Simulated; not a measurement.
# Pd6V2, r2SCAN: a self-consistent calculation at fixed positions

Program: an electronic-structure code (development build), plane waves with its own PAW datasets. The cell is strained, with displaced atoms. It was generated, and needn't be a real material.

## Input

Lengths are in Å, energies in eV and positions fractional. Keys for the starting density, mixing and convergence are left out.

```yaml
crystal:
  lattice:
    - [-1.892162, 1.938531, 3.877553]
    - [3.772534, 0.023201, -0.017362]
    - [1.938564, 5.883222, -3.888086]
  atoms:
    - { symbol: Pd, position: [0.254283, 0.508078, 0.255118] }
    - { symbol: Pd, position: [0.76053, 0.49796, 0.751888] }
    - { symbol: Pd, position: [0.123753, 0.254136, 0.626994] }
    - { symbol: Pd, position: [0.623938, 0.269201, 0.114719] }
    - { symbol: Pd, position: [0.380899, 0.753464, 0.879598] }
    - { symbol: Pd, position: [0.869748, 0.758959, 0.373361] }
    - { symbol: V, position: [0.996387, 0.990256, 0.00207] }
    - { symbol: V, position: [0.496447, 0.003144, 0.49919] }
kpoints:
  mp_grid: { grid: [4, 5, 3], shift: [0.5, 0.5, 0.0] }
magnetization:
  spin_polarized: false
scf:
  occupations: { method: cold, width: 0.2225 }
  lower_state_search: "off"
hamiltonian:
  pseudopotentials: { kind: paw }
  xc: r2scan
basis:
  ecutwfc: 500
```

## Result

- Free energy: -47750.4245 eV per cell, -5968.8031 eV per atom (its zero depends on the PAW datasets)
- Energy extrapolated to zero smearing: -47750.4263 eV per cell
- Valence electrons: 134
- k-points at the start of the run: 30
- Spin: not polarised

Electrons near each atom are the smooth valence density's integral over a sphere (radii in Å: Pd 1.40, V 1.40). The spheres may overlap, only waves up to 11 Å⁻¹ are summed, and the values aren't ionic charges.

| Atom | Electrons |
|---|---|
| Pd 1 | 17.53 |
| Pd 2 | 17.54 |
| Pd 3 | 17.51 |
| Pd 4 | 17.55 |
| Pd 5 | 17.54 |
| Pd 6 | 17.51 |
| V 7 | 12.11 |
| V 8 | 12.05 |

Long-wave Fourier components of the smooth valence density, as the integral over the cell of the density times exp(-iG·r), in electrons:

| h k l | d, Å | Re | Im |
|---|---|---|---|
| 0 0 1 | 6.989 | 0.99 | 0.26 |
| 1 0 0 | 4.303 | -0.13 | 0.71 |
| 1 0 -1 | 3.871 | -8.16 | 0.16 |
| 0 0 2 | 3.494 | -5.82 | 1.10 |
| 1 0 1 | 3.487 | -8.77 | 2.13 |
| 1 -1 -1 | 3.403 | -7.30 | 0.24 |
| 0 1 0 | 3.379 | -8.39 | 0.93 |
| 0 1 1 | 3.327 | 0.95 | 0.72 |
| 1 -1 0 | 3.309 | 0.50 | -0.47 |
| 1 0 -2 | 2.882 | -2.15 | 1.53 |
| 1 -1 -2 | 2.860 | 1.37 | -1.01 |
| 0 1 -1 | 2.820 | -2.53 | 0.17 |
| 0 1 2 | 2.732 | -6.15 | 0.55 |
| 1 -1 1 | 2.699 | -5.85 | -3.93 |

This state isn't known to be the ground state.
